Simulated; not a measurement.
# Nb3Mn3Ge3, PBE +U: a self-consistent calculation at fixed positions

Program: an electronic-structure code (development build), plane waves with its own PAW datasets. The cell is strained, with displaced atoms. It was generated, and needn't be a real material.

## Input

Lengths are in Å, energies in eV and positions fractional. Keys for the starting density, mixing and convergence are left out.

```yaml
crystal:
  lattice:
    - [6.438859, -0.020532, 0.071291]
    - [-3.237211, 5.676544, -0.058994]
    - [0.039581, -0.014969, 3.669393]
  atoms:
    - { symbol: Nb, position: [0.597317, 0.993678, 0.562899] }
    - { symbol: Nb, position: [0.393747, 0.386818, 0.478095] }
    - { symbol: Nb, position: [0.996706, 0.570323, 0.487253] }
    - { symbol: Mn, position: [0.218347, 0.014496, 0.062528] }
    - { symbol: Mn, position: [0.841115, 0.792369, 0.008005] }
    - { symbol: Mn, position: [0.020603, 0.260314, 0.960655] }
    - { symbol: Ge, position: [0.333774, 0.628167, 0.868921] }
    - { symbol: Ge, position: [0.709912, 0.351074, 0.106802] }
    - { symbol: Ge, position: [0.033085, 0.985763, 0.563683] }
kpoints:
  mp_grid: { grid: [3, 3, 5], shift: [0.5, 0.0, 0.5] }
magnetization:
  spin_polarized: false
scf:
  occupations: { method: fermi_dirac }
  lower_state_search: "off"
hamiltonian:
  pseudopotentials: { kind: paw }
  xc: pbe
  hubbard:
    projectors: all-electron-ortho-atomic
    sites:
      - { species: Mn, l: d, u_eff: 4.08 }
      - { species: Nb, l: d, u_eff: 2.99 }
basis:
  ecutwfc: 420
```

## Result

- Free energy: -38210.0128 eV per cell, -4245.5570 eV per atom (its zero depends on the PAW datasets)
- Energy extrapolated to zero smearing: -38209.9130 eV per cell
- Valence electrons: 126
- k-points at the start of the run: 23
- Spin: not polarised

Electrons near each atom are the smooth valence density's integral over a sphere (radii in Å: Nb 1.40, Mn 1.40, Ge 1.40). The spheres may overlap, only waves up to 11 Å⁻¹ are summed, and the values aren't ionic charges.

| Atom | Electrons |
|---|---|
| Nb 1 | 11.22 |
| Nb 2 | 11.58 |
| Nb 3 | 11.65 |
| Mn 4 | 15.47 |
| Mn 5 | 15.30 |
| Mn 6 | 15.10 |
| Ge 7 | 13.78 |
| Ge 8 | 13.76 |
| Ge 9 | 14.43 |

Eigenvalues of the Hubbard occupation matrices (for one spin):

- Nb 1 4d: 0.27 0.41 0.45 0.52 0.54
- Nb 2 4d: 0.35 0.41 0.43 0.49 0.60
- Nb 3 4d: 0.28 0.40 0.47 0.55 0.59
- Mn 4 3d: 0.43 0.52 0.64 0.68 0.79
- Mn 5 3d: 0.32 0.45 0.68 0.77 0.82
- Mn 6 3d: 0.24 0.58 0.66 0.75 0.79

Long-wave Fourier components of the smooth valence density, as its integral over the cell times exp(-iG·r), in electrons:

| h k l | d, Å | Re | Im |
|---|---|---|---|
| 0 1 0 | 5.666 | 5.40 | -3.58 |
| 1 -1 0 | 5.612 | 10.8 | -3.62 |
| 1 0 0 | 5.583 | 19.6 | -5.17 |
| 0 0 1 | 3.669 | 15.6 | 4.61 |
| 1 -2 0 | 3.267 | 14.8 | -14.7 |
| 1 1 0 | 3.249 | 9.50 | -1.86 |
| 2 -1 0 | 3.219 | 18.5 | -13.8 |
| 1 -1 1 | 3.104 | -16.7 | 1.80 |
| 0 1 -1 | 3.091 | 7.18 | -3.89 |
| 1 0 1 | 3.087 | 15.3 | 3.15 |
| 0 1 1 | 3.068 | -9.43 | 0.17 |
| 1 0 -1 | 3.045 | -0.17 | 0.81 |
| 1 -1 -1 | 3.039 | 21.8 | -1.12 |
| 0 2 0 | 2.833 | 8.58 | 7.82 |

This state isn't known to be the ground state.
